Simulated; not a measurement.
# Ge4Gd2, RPBE: a self-consistent calculation at fixed positions

Program: an electronic-structure code (development build), plane waves with its own PAW datasets. The cell is a known structure type with other elements put in, at an estimated volume. It was generated, and needn't be a real material.

## Input

Lengths are in Å, energies in eV and positions fractional. Keys for the starting density, mixing and convergence are left out.

```yaml
crystal:
  lattice:
    - [3.96050808, 0.0, 0.0]
    - [0.0, 3.96050808, 0.0]
    - [0.0, 0.0, 8.10365076]
  atoms:
    - { symbol: Ge, position: [0.0, 0.0, 0.0] }
    - { symbol: Ge, position: [0.5, 0.5, 0.0] }
    - { symbol: Ge, position: [0.5, 0.0, 0.635] }
    - { symbol: Ge, position: [0.0, 0.5, 0.365] }
    - { symbol: Gd, position: [0.5, 0.0, 0.28] }
    - { symbol: Gd, position: [0.0, 0.5, 0.72] }
kpoints:
  mp_grid: { grid: [5, 5, 3], shift: [0.0, 0.0, 0.0] }
magnetization:
  spin_polarized: false
scf:
  occupations: { method: fermi_dirac, width: 0.0338 }
  lower_state_search: "off"
hamiltonian:
  pseudopotentials: { kind: paw }
  xc: rpbe
basis:
  ecutwfc: 420
```

## Result

- Free energy: -35875.9143 eV per cell, -5979.3190 eV per atom (its zero depends on the PAW datasets)
- Energy extrapolated to zero smearing: -35875.7988 eV per cell
- Valence electrons: 92
- k-points at the start of the run: 12
- Spin: not polarised

Electrons near each atom are the smooth valence density's integral over a sphere (radii in Å: Ge 1.40, Gd 1.40). The spheres may overlap, only waves up to 11 Å⁻¹ are summed, and the values aren't ionic charges.

| Atom | Electrons |
|---|---|
| Ge 1 | 12.81 |
| Ge 2 | 12.81 |
| Ge 3 | 12.84 |
| Ge 4 | 12.84 |
| Gd 5 | 15.98 |
| Gd 6 | 15.98 |

Long-wave Fourier components of the smooth valence density, as its integral over the cell times exp(-iG·r), in electrons:

| h k l | d, Å | Re | Im |
|---|---|---|---|
| 0 0 1 | 8.104 | 2.73 | 0.00 |
| 0 0 2 | 4.052 | -4.76 | 0.00 |
| 0 1 1 | 3.558 | 0.00 | -7.69 |
| 0 1 -1 | 3.558 | 0.00 | 7.69 |
| 1 0 1 | 3.558 | 0.00 | 7.69 |
| 1 0 -1 | 3.558 | 0.00 | -7.69 |
| 0 1 2 | 2.832 | 0.00 | -11.1 |
| 0 1 -2 | 2.832 | 0.00 | 11.1 |
| 1 0 2 | 2.832 | 0.00 | 11.1 |
| 1 0 -2 | 2.832 | 0.00 | -11.1 |
| 1 1 0 | 2.800 | -19.6 | 0.00 |
| 1 -1 0 | 2.800 | -19.6 | 0.00 |
| 0 0 3 | 2.701 | 43.1 | 0.00 |
| 1 1 1 | 2.647 | 33.1 | 0.00 |

A later search on this cell and these settings reached a state 11 meV per atom lower, so the state above isn't the ground state.
